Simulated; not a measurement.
# Br3NLi6, PBE: a self-consistent calculation at fixed positions

Program: an electronic-structure code (development build), plane waves with its own PAW datasets. The cell matches entry 4004099 of the Crystallography Open Database, at 1.050 times its volume per atom.

## Input

Lengths are in Å, energies in eV and positions fractional. Keys for the starting density, mixing and convergence are left out.

```yaml
crystal:
  lattice:
    - [0.0, 4.53522, 4.53522]
    - [4.53522, 0.0, 4.53522]
    - [4.53522, 4.53522, 0.0]
  atoms:
    - { symbol: Br, position: [0.0, 0.0, 0.0] }
    - { symbol: Br, position: [0.75, 0.75, 0.75] }
    - { symbol: Br, position: [0.25, 0.25, 0.25] }
    - { symbol: "N", position: [0.5, 0.5, 0.5] }
    - { symbol: Li, position: [0.3176, 0.6824, 0.3176] }
    - { symbol: Li, position: [0.3176, 0.6824, 0.6824] }
    - { symbol: Li, position: [0.6824, 0.3176, 0.6824] }
    - { symbol: Li, position: [0.6824, 0.3176, 0.3176] }
    - { symbol: Li, position: [0.3176, 0.3176, 0.6824] }
    - { symbol: Li, position: [0.6824, 0.6824, 0.3176] }
kpoints:
  mp_grid: { grid: [4, 4, 4], shift: [0.0, 0.0, 0.0] }
magnetization:
  spin_polarized: false
scf:
  occupations: { method: fermi_dirac }
  lower_state_search: "off"
hamiltonian:
  pseudopotentials: { kind: paw }
  xc: pbe
basis:
  ecutwfc: 420
```

## Result

- Free energy: -9969.8620 eV per cell, -996.9862 eV per atom (its zero depends on the PAW datasets)
- Energy extrapolated to zero smearing: -9969.8620 eV per cell
- Valence electrons: 44
- k-points at the start of the run: 8
- Spin: not polarised

Electrons near each atom are the smooth valence density's integral over a sphere (radii in Å: Br 1.40, N 1.02, Li 1.40). The spheres may overlap, only waves up to 11 Å⁻¹ are summed, and the values aren't ionic charges.

| Atom | Electrons |
|---|---|
| Br 1 | 6.09 |
| Br 2 | 6.05 |
| Br 3 | 6.05 |
| N 4 | 5.24 |
| Li 5 | 3.63 |
| Li 6 | 3.63 |
| Li 7 | 3.63 |
| Li 8 | 3.63 |
| Li 9 | 3.63 |
| Li 10 | 3.63 |

Long-wave Fourier components of the smooth valence density, as its integral over the cell times exp(-iG·r), in electrons:

| h k l | d, Å | Re | Im |
|---|---|---|---|
| 0 0 1 | 5.237 | -5.41 | 0.00 |
| 0 1 0 | 5.237 | -5.41 | 0.00 |
| 1 0 0 | 5.237 | -5.41 | 0.00 |
| 1 1 1 | 5.237 | -5.41 | 0.00 |
| 0 1 1 | 4.535 | 5.90 | 0.00 |
| 1 0 1 | 4.535 | 5.90 | 0.00 |
| 1 1 0 | 4.535 | 5.90 | 0.00 |
| 0 1 -1 | 3.207 | 12.7 | 0.00 |
| 1 0 -1 | 3.207 | 12.7 | 0.00 |
| 1 1 2 | 3.207 | 12.7 | 0.00 |
| 1 2 1 | 3.207 | 12.7 | 0.00 |
| 1 -1 0 | 3.207 | 12.7 | 0.00 |
| 2 1 1 | 3.207 | 12.7 | 0.00 |
| 0 1 2 | 2.735 | -0.68 | 0.00 |

This state isn't known to be the ground state.
